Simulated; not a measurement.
# Nb6Sb2, PBE: a self-consistent calculation at fixed positions

Program: an electronic-structure code (development build), plane waves with its own PAW datasets. The cell matches entry 1538075 of the Crystallography Open Database, at 1.027 times its volume per atom.

## Input

Lengths are in Å, energies in eV and positions fractional. Keys for the starting density, mixing and convergence are left out.

```yaml
crystal:
  lattice:
    - [5.311628, 0.0, 0.0]
    - [0.0, 5.311628, 0.0]
    - [0.0, 0.0, 5.311628]
  atoms:
    - { symbol: Nb, position: [0.25, 0.0, 0.5] }
    - { symbol: Nb, position: [0.5, 0.75, 0.0] }
    - { symbol: Nb, position: [0.75, 0.0, 0.5] }
    - { symbol: Nb, position: [0.5, 0.25, 0.0] }
    - { symbol: Nb, position: [0.0, 0.5, 0.75] }
    - { symbol: Nb, position: [0.0, 0.5, 0.25] }
    - { symbol: Sb, position: [0.0, 0.0, 0.0] }
    - { symbol: Sb, position: [0.5, 0.5, 0.5] }
kpoints:
  mp_grid: { grid: [4, 4, 4], shift: [0.0, 0.0, 0.0] }
magnetization:
  spin_polarized: false
scf:
  occupations: { method: methfessel_paxton, width: 0.0121 }
  lower_state_search: "off"
hamiltonian:
  pseudopotentials: { kind: paw }
  xc: pbe
basis:
  ecutwfc: 420
```

## Result

- Free energy: -40284.9886 eV per cell, -5035.6236 eV per atom (its zero depends on the PAW datasets)
- Energy extrapolated to zero smearing: -40284.9885 eV per cell
- Valence electrons: 108
- k-points at the start of the run: 10
- Spin: not polarised

Electrons near each atom are the smooth valence density's integral over a sphere (radii in Å: Nb 1.40, Sb 1.40). The spheres may overlap, only waves up to 11 Å⁻¹ are summed, and the values aren't ionic charges.

| Atom | Electrons |
|---|---|
| Nb 1 | 11.44 |
| Nb 2 | 11.44 |
| Nb 3 | 11.44 |
| Nb 4 | 11.44 |
| Nb 5 | 11.44 |
| Nb 6 | 11.44 |
| Sb 7 | 13.37 |
| Sb 8 | 13.37 |

Long-wave Fourier components of the smooth valence density, as its integral over the cell times exp(-iG·r), in electrons:

| h k l | d, Å | Re | Im |
|---|---|---|---|
| 0 1 1 | 3.756 | 3.94 | 0.00 |
| 0 1 -1 | 3.756 | 3.94 | 0.00 |
| 1 0 1 | 3.756 | 3.94 | 0.00 |
| 1 0 -1 | 3.756 | 3.94 | 0.00 |
| 1 1 0 | 3.756 | 3.94 | 0.00 |
| 1 -1 0 | 3.756 | 3.94 | 0.00 |
| 0 0 2 | 2.656 | 27.7 | 0.00 |
| 0 2 0 | 2.656 | 27.7 | 0.00 |
| 2 0 0 | 2.656 | 27.7 | 0.00 |
| 0 1 2 | 2.375 | 19.7 | 0.00 |
| 0 1 -2 | 2.375 | 19.7 | 0.00 |
| 0 2 1 | 2.375 | -19.7 | 0.00 |
| 0 2 -1 | 2.375 | -19.7 | 0.00 |
| 1 0 2 | 2.375 | -19.7 | 0.00 |

This state isn't known to be the ground state.
